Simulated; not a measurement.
# MgAu, r2SCAN: a self-consistent calculation at fixed positions

Program: an electronic-structure code (development build), plane waves with its own PAW datasets. The cell is a known structure type with other elements put in, at an estimated volume, with no exact symmetry. It was generated, and needn't be a real material.

## Input

Lengths are in Å, energies in eV and positions fractional. Keys for the starting density, mixing and convergence are left out.

```yaml
crystal:
  lattice:
    - [-0.00420941, 2.37278523, 2.37683484]
    - [2.39050624, -0.00414092, 2.37676636]
    - [2.39847047, 2.38067998, -0.01210416]
  atoms:
    - { symbol: Mg, position: [0.050519, 0.979737, 0.961302] }
    - { symbol: Au, position: [0.490008, 0.494205, 0.494843] }
kpoints:
  mp_grid: { grid: [6, 6, 6], shift: [0.0, 0.0, 0.0] }
magnetization:
  spin_polarized: false
scf:
  occupations: { method: fermi_dirac }
  lower_state_search: "off"
hamiltonian:
  pseudopotentials: { kind: paw }
  xc: r2scan
basis:
  ecutwfc: 500
```

## Result

- Free energy: -15088.4296 eV per cell, -7544.2148 eV per atom (its zero depends on the PAW datasets)
- Energy extrapolated to zero smearing: -15088.4188 eV per cell
- Valence electrons: 29
- k-points at the start of the run: 112
- Spin: not polarised

Electrons near each atom are the smooth valence density's integral over a sphere (radii in Å: Mg 1.40, Au 1.40). The spheres may overlap, only waves up to 11 Å⁻¹ are summed, and the values aren't ionic charges.

| Atom | Electrons |
|---|---|
| Mg 1 | 10.27 |
| Au 2 | 18.40 |

Long-wave Fourier components of the smooth valence density, as its integral over the cell times exp(-iG·r), in electrons:

| h k l | d, Å | Re | Im |
|---|---|---|---|
| 0 0 1 | 2.766 | -4.22 | 1.32 |
| 1 0 0 | 2.754 | -4.31 | -2.85 |
| 0 1 0 | 2.754 | -4.04 | 0.48 |
| 1 1 1 | 2.747 | -3.89 | -1.06 |
| 0 1 1 | 2.397 | 15.1 | 2.93 |
| 1 1 0 | 2.383 | 15.3 | -0.29 |
| 1 0 1 | 2.379 | 15.4 | 0.40 |
| 1 0 -1 | 1.694 | 9.39 | -2.55 |
| 1 1 2 | 1.690 | 9.85 | 2.31 |
| 0 1 -1 | 1.688 | 10.1 | -0.57 |
| 1 -1 0 | 1.687 | 9.62 | -2.05 |
| 1 2 1 | 1.685 | 9.94 | 1.75 |
| 2 1 1 | 1.679 | 9.77 | -0.36 |
| 0 1 2 | 1.447 | 0.26 | 2.19 |

This state isn't known to be the ground state.
